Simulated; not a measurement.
# H4Cr2, a composed functional: a self-consistent calculation at fixed positions

Program: an electronic-structure code (development build), plane waves with its own PAW datasets. The cell is strained, with displaced atoms. It was generated, and needn't be a real material.

## Input

Lengths are in Å, energies in eV and positions fractional. Keys for the starting density, mixing and convergence are left out.

```yaml
crystal:
  lattice:
    - [-2.025059, 3.815861, 2.065125]
    - [1.897429, -0.007155, 1.951805]
    - [1.917707, 1.867971, -0.027434]
  atoms:
    - { symbol: H, position: [0.097383, 0.389093, 0.234617] }
    - { symbol: H, position: [0.597033, 0.847556, 0.330787] }
    - { symbol: H, position: [0.377807, 0.099588, 0.78131] }
    - { symbol: H, position: [0.8495, 0.588216, 0.785699] }
    - { symbol: Cr, position: [0.042464, 0.974514, 0.9942] }
    - { symbol: Cr, position: [0.54668, 0.498978, 0.042161] }
kpoints:
  mp_grid: { grid: [4, 8, 8], shift: [0.5, 0.5, 0.0] }
magnetization:
  spin_polarized: false
scf:
  occupations: { method: fermi_dirac }
  lower_state_search: "off"
hamiltonian:
  pseudopotentials: { kind: paw }
  xc: { exchange: r2scan, correlation: pbe }
basis:
  ecutwfc: 500
```

## Result

- Free energy: -6826.0695 eV per cell, -1137.6783 eV per atom (its zero depends on the PAW datasets)
- Energy extrapolated to zero smearing: -6826.0205 eV per cell
- Valence electrons: 32
- k-points at the start of the run: 128
- Spin: not polarised

Electrons near each atom are the smooth valence density's integral over a sphere (radii in Å: H 0.66, Cr 1.40). The spheres may overlap, only waves up to 11 Å⁻¹ are summed, and the values aren't ionic charges.

| Atom | Electrons |
|---|---|
| H 1 | 0.93 |
| H 2 | 0.92 |
| H 3 | 0.88 |
| H 4 | 0.92 |
| Cr 5 | 14.64 |
| Cr 6 | 14.84 |

Long-wave Fourier components of the smooth valence density, as the integral over the cell of the density times exp(-iG·r), in electrons:

| h k l | d, Å | Re | Im |
|---|---|---|---|
| 1 0 0 | 4.599 | -0.03 | 0.40 |
| 0 1 0 | 2.353 | -0.26 | 1.28 |
| 0 1 1 | 2.300 | -0.04 | 3.33 |
| 2 0 0 | 2.299 | 13.1 | -8.12 |
| 1 0 1 | 2.280 | 1.10 | 2.02 |
| 0 0 1 | 2.241 | 14.6 | -1.63 |
| 1 -1 0 | 2.214 | 13.4 | -5.21 |
| 1 1 1 | 2.202 | 13.5 | -4.35 |
| 1 1 0 | 1.992 | 11.0 | -3.04 |
| 1 -1 -1 | 1.938 | 10.3 | -3.48 |
| 2 0 1 | 1.889 | 7.81 | -7.71 |
| 1 0 -1 | 1.825 | 0.04 | -1.59 |
| 2 1 1 | 1.773 | 1.56 | 2.56 |
| 2 -1 0 | 1.763 | -0.35 | -0.31 |

This state isn't known to be the ground state. Spin polarisation was switched off, and a magnetic state may lie much lower.
